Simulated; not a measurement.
# Nd2Co2MgC, r2SCAN: a self-consistent calculation at fixed positions

Program: an electronic-structure code (development build), plane waves with its own PAW datasets. The cell is a known structure type with other elements put in, then strained and with its atoms displaced. It was generated, and needn't be a real material.

## Input

Lengths are in Å, energies in eV and positions fractional. Keys for the starting density, mixing and convergence are left out.

```yaml
crystal:
  lattice:
    - [-2.195079, 3.049001, 4.581169]
    - [4.173149, -0.075138, -0.04937]
    - [2.083505, 2.953582, -4.567068]
  atoms:
    - { symbol: Nd, position: [0.182284, 0.701793, 0.810693] }
    - { symbol: Nd, position: [0.811503, 0.317599, 0.195291] }
    - { symbol: Co, position: [0.295669, 0.002731, 0.267941] }
    - { symbol: Co, position: [0.724317, 0.980271, 0.7181] }
    - { symbol: Mg, position: [0.480016, 0.468763, 0.513569] }
    - { symbol: C, position: [0.975421, 0.989553, 0.989019] }
kpoints:
  mp_grid: { grid: [4, 5, 4], shift: [0.5, 0.5, 0.0] }
magnetization:
  spin_polarized: false
scf:
  occupations: { method: gaussian, width: 0.0382 }
  lower_state_search: standard
hamiltonian:
  pseudopotentials: { kind: paw }
  xc: r2scan
basis:
  ecutwfc: 500
```

## Result

- Free energy: -27125.1839 eV per cell, -4520.8640 eV per atom (its zero depends on the PAW datasets)
- Energy extrapolated to zero smearing: -27125.1686 eV per cell
- Valence electrons: 76
- k-points at the start of the run: 40
- Spin: not polarised

Electrons near each atom are the smooth valence density's integral over a sphere (radii in Å: Nd 1.40, Co 1.39, Mg 1.40, C 1.06). The spheres may overlap, only waves up to 11 Å⁻¹ are summed, and the values aren't ionic charges.

| Atom | Electrons |
|---|---|
| Nd 1 | 11.52 |
| Nd 2 | 11.53 |
| Co 3 | 17.06 |
| Co 4 | 17.55 |
| Mg 5 | 9.31 |
| C 6 | 4.30 |

Long-wave Fourier components of the smooth valence density, as its integral over the cell times exp(-iG·r), in electrons:

| h k l | d, Å | Re | Im |
|---|---|---|---|
| 1 0 0 | 5.018 | -3.89 | 0.01 |
| 0 0 1 | 4.999 | -2.73 | 0.62 |
| 1 0 -1 | 4.548 | 27.1 | -1.69 |
| 1 -1 -1 | 3.825 | 16.2 | -5.26 |
| 0 1 0 | 3.758 | 17.1 | 0.49 |
| 1 -1 0 | 3.484 | -9.27 | -1.06 |
| 0 1 1 | 3.367 | -10.9 | 1.81 |
| 1 0 1 | 3.000 | -1.00 | 1.30 |
| 2 -1 -1 | 2.796 | 12.0 | 3.45 |
| 0 1 -1 | 2.737 | 15.3 | 1.52 |
| 1 -1 -2 | 2.728 | 13.4 | 2.27 |
| 2 0 -1 | 2.711 | -21.6 | -1.18 |
| 1 0 -2 | 2.702 | -16.7 | -2.18 |
| 1 1 0 | 2.685 | 9.67 | 2.34 |

This state isn't known to be the ground state.
